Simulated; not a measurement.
# KCl, PBE: a self-consistent calculation at fixed positions

Program: an electronic-structure code (development build), plane waves with its own PAW datasets. The cell is a known structure type with other elements put in, then strained and with its atoms displaced. It was generated, and needn't be a real material.

## Input

Lengths are in Å, energies in eV and positions fractional. Keys for the starting density, mixing and convergence are left out.

```yaml
crystal:
  lattice:
    - [0.012347, 3.168876, 3.167698]
    - [3.154864, 0.015279, 3.164767]
    - [3.181124, 3.192204, -0.010981]
  atoms:
    - { symbol: K, position: [0.953445, 0.017261, 0.015042] }
    - { symbol: Cl, position: [0.54365, 0.452145, 0.54485] }
kpoints:
  mp_grid: { grid: [5, 5, 5], shift: [0.0, 0.5, 0.5] }
magnetization:
  spin_polarized: false
scf:
  occupations: { method: fermi_dirac }
  lower_state_search: "off"
hamiltonian:
  pseudopotentials: { kind: paw }
  xc: pbe
basis:
  ecutwfc: 420
```

## Result

- Free energy: -2621.1103 eV per cell, -1310.5552 eV per atom (its zero depends on the PAW datasets)
- Energy extrapolated to zero smearing: -2621.1103 eV per cell
- Valence electrons: 16
- k-points at the start of the run: 63
- Spin: not polarised

Electrons near each atom are the smooth valence density's integral over a sphere (radii in Å: K 1.40, Cl 1.28). The spheres may overlap, only waves up to 11 Å⁻¹ are summed, and the values aren't ionic charges.

| Atom | Electrons |
|---|---|
| K 1 | 7.85 |
| Cl 2 | 6.24 |

Long-wave Fourier components of the smooth valence density, as its integral over the cell times exp(-iG·r), in electrons:

| h k l | d, Å | Re | Im |
|---|---|---|---|
| 0 0 1 | 3.682 | 1.51 | 0.71 |
| 1 1 1 | 3.665 | 1.49 | 1.68 |
| 1 0 0 | 3.646 | 1.29 | 2.93 |
| 0 1 0 | 3.642 | 1.54 | -1.98 |
| 1 0 1 | 3.173 | 8.49 | -1.01 |
| 1 1 0 | 3.172 | 9.09 | 1.07 |
| 0 1 1 | 3.162 | 9.04 | -0.99 |
| 1 1 2 | 2.253 | 5.30 | -1.04 |
| 0 1 -1 | 2.246 | 5.23 | 1.04 |
| 1 0 -1 | 2.244 | 5.28 | 1.37 |
| 2 1 1 | 2.240 | 5.00 | 0.34 |
| 1 2 1 | 2.234 | 5.50 | 0.02 |
| 1 -1 0 | 2.226 | 4.87 | 0.33 |
| 1 0 2 | 1.921 | 1.96 | 1.13 |

This state isn't known to be the ground state.
